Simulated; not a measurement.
# K4VAs2, LDA with spin-orbit coupling: a self-consistent calculation at fixed positions

Program: an electronic-structure code (development build), plane waves with its own PAW datasets. The cell is a known structure type with other elements put in, then strained and with its atoms displaced. It was generated, and needn't be a real material.

## Input

Lengths are in Å, energies in eV and positions fractional. Keys for the starting density, mixing and convergence are left out.

```yaml
crystal:
  lattice:
    - [5.926423, 0.000129, 0.122553]
    - [2.962912, 5.214111, -0.033497]
    - [3.153888, 1.567765, 9.010805]
  atoms:
    - { symbol: K, position: [0.81946, 0.793336, 0.621443] }
    - { symbol: K, position: [0.214322, 0.190974, 0.336048] }
    - { symbol: K, position: [0.708483, 0.617487, 0.126894] }
    - { symbol: K, position: [0.369155, 0.389179, 0.842311] }
    - { symbol: V, position: [0.958011, 0.983188, 0.992372], spin: 2, spin_axis: [0.32599, 0.16205, 0.93138] }
    - { symbol: As, position: [0.949976, 0.882721, 0.269111] }
    - { symbol: As, position: [0.110672, 0.071783, 0.722354] }
kpoints:
  mp_grid: { grid: [4, 4, 2], shift: [0.0, 0.5, 0.0] }
magnetization:
  noncollinear: true
  spin_orbit: true
scf:
  occupations: { method: cold, width: 0.0249 }
hamiltonian:
  pseudopotentials: { kind: paw_fr }
  xc: lda
basis:
  ecutwfc: 420
```

## Result

- Free energy: -18393.1049 eV per cell, -2627.5864 eV per atom (its zero depends on the PAW datasets)
- Energy extrapolated to zero smearing: -18393.1049 eV per cell
- Valence electrons: 79
- k-points at the start of the run: 32
- Spin: spinor wavefunctions
- Total spin moment of the cell: about (2.6, 1.5, 0.1) μB

Electrons near each atom are the smooth valence density's integral over a sphere (radii in Å: K 1.40, V 1.40, As 1.40). The spheres may overlap, only waves up to 11 Å⁻¹ are summed, and the values aren't ionic charges. The spin moments are the program's own, under a smooth weight round each atom that overlaps its neighbours', so an atom can show some of a neighbour's spin and they needn't add up to the total.

| Atom | Electrons | Spin moment (x, y, z), μB |
|---|---|---|
| K 1 | 7.83 | -0.01, 0.00, 0.00 |
| K 2 | 7.82 | 0.00, 0.00, 0.00 |
| K 3 | 7.85 | 0.04, 0.02, 0.00 |
| K 4 | 7.82 | 0.02, 0.01, 0.00 |
| V 5 | 11.89 | 1.99, 1.14, 0.04 |
| As 6 | 13.95 | -0.07, -0.04, 0.00 |
| As 7 | 13.97 | -0.08, -0.04, 0.00 |

Long-wave Fourier components of the smooth valence density, as its integral over the cell times exp(-iG·r), in electrons:

| h k l | d, Å | Re | Im |
|---|---|---|---|
| 0 0 1 | 8.971 | 8.11 | 0.09 |
| 0 1 0 | 5.152 | 26.3 | 4.71 |
| 1 1 1 | 5.077 | 19.3 | 6.08 |
| 1 0 0 | 5.005 | 30.8 | -0.35 |
| 1 0 1 | 4.897 | 11.3 | 0.73 |
| 0 1 1 | 4.800 | 9.41 | 1.23 |
| 1 1 0 | 4.782 | 7.99 | 4.71 |
| 0 0 2 | 4.485 | -19.2 | -1.56 |
| 0 1 -1 | 4.196 | -11.8 | -0.43 |
| 1 1 2 | 4.127 | -9.81 | 7.23 |
| 1 0 -1 | 3.984 | -9.49 | 7.71 |
| 1 0 2 | 3.826 | 8.21 | 7.54 |
| 1 1 -1 | 3.688 | 5.64 | -0.18 |
| 0 1 2 | 3.676 | 6.84 | 2.43 |

This state isn't known to be the ground state.
